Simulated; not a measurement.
# TbO2, r2SCAN with spin-orbit coupling: a self-consistent calculation at fixed positions

Program: an electronic-structure code (development build), plane waves with its own PAW datasets. The cell is strained, with displaced atoms. It was generated, and needn't be a real material.

## Input

Lengths are in Å, energies in eV and positions fractional. Keys for the starting density, mixing and convergence are left out.

```yaml
crystal:
  lattice:
    - [-0.058603, 2.685325, 2.680487]
    - [2.571643, -0.021749, 2.643633]
    - [2.511035, 2.587863, 0.03886]
  atoms:
    - { symbol: Tb, position: [0.008483, 0.994475, 0.047241], spin: 6, spin_axis: [-0.26353, 0.95606, -0.12844] }
    - { symbol: O, position: [0.257252, 0.206703, 0.297163] }
    - { symbol: O, position: [0.72261, 0.709077, 0.705707] }
kpoints:
  mp_grid: { grid: [6, 6, 6], shift: [0.0, 0.0, 0.0] }
magnetization:
  noncollinear: true
  spin_orbit: true
scf:
  occupations: { method: fermi_dirac }
hamiltonian:
  pseudopotentials: { kind: paw_fr }
  xc: r2scan
basis:
  ecutwfc: 500
```

## Result

- Free energy: -11078.5525 eV per cell, -3692.8508 eV per atom (its zero depends on the PAW datasets)
- Energy extrapolated to zero smearing: -11078.5493 eV per cell
- Valence electrons: 31
- k-points at the start of the run: 216
- Spin: spinor wavefunctions
- Total spin moment of the cell: about (-1.8, 6.7, -0.9) μB

Electrons near each atom are the smooth valence density's integral over a sphere (radii in Å: Tb 1.40, O 0.95). The spheres may overlap, only waves up to 11 Å⁻¹ are summed, and the values aren't ionic charges. The spin moments are the program's own, under a smooth weight round each atom that overlaps its neighbours', so an atom can show some of a neighbour's spin and they needn't add up to the total.

| Atom | Electrons | Spin moment (x, y, z), μB |
|---|---|---|
| Tb 1 | 17.05 | -1.65, 5.99, -0.81 |
| O 2 | 5.77 | -0.12, 0.44, -0.06 |
| O 3 | 5.80 | -0.15, 0.53, -0.07 |

Long-wave Fourier components of the smooth valence density, as its integral over the cell times exp(-iG·r), in electrons:

| h k l | d, Å | Re | Im |
|---|---|---|---|
| 1 0 0 | 3.098 | 10.7 | -0.69 |
| 0 1 0 | 3.043 | 11.6 | 0.42 |
| 1 1 1 | 3.006 | 14.1 | -2.44 |
| 0 0 1 | 2.949 | 8.18 | -3.25 |
| 1 0 1 | 2.645 | 1.90 | -3.95 |
| 1 1 0 | 2.642 | 2.35 | -2.88 |
| 0 1 1 | 2.569 | 2.04 | -4.58 |
| 2 1 1 | 1.896 | 11.1 | -0.62 |
| 1 -1 0 | 1.886 | 12.3 | -1.72 |
| 1 2 1 | 1.843 | 10.5 | 0.94 |
| 0 1 -1 | 1.843 | 11.2 | 3.52 |
| 1 0 -1 | 1.840 | 11.6 | 1.95 |
| 1 1 2 | 1.802 | 9.09 | -2.40 |
| 2 0 1 | 1.624 | 6.94 | -1.82 |

This state isn't known to be the ground state. An open f shell has many self-consistent states, and a run often ends in a higher one.
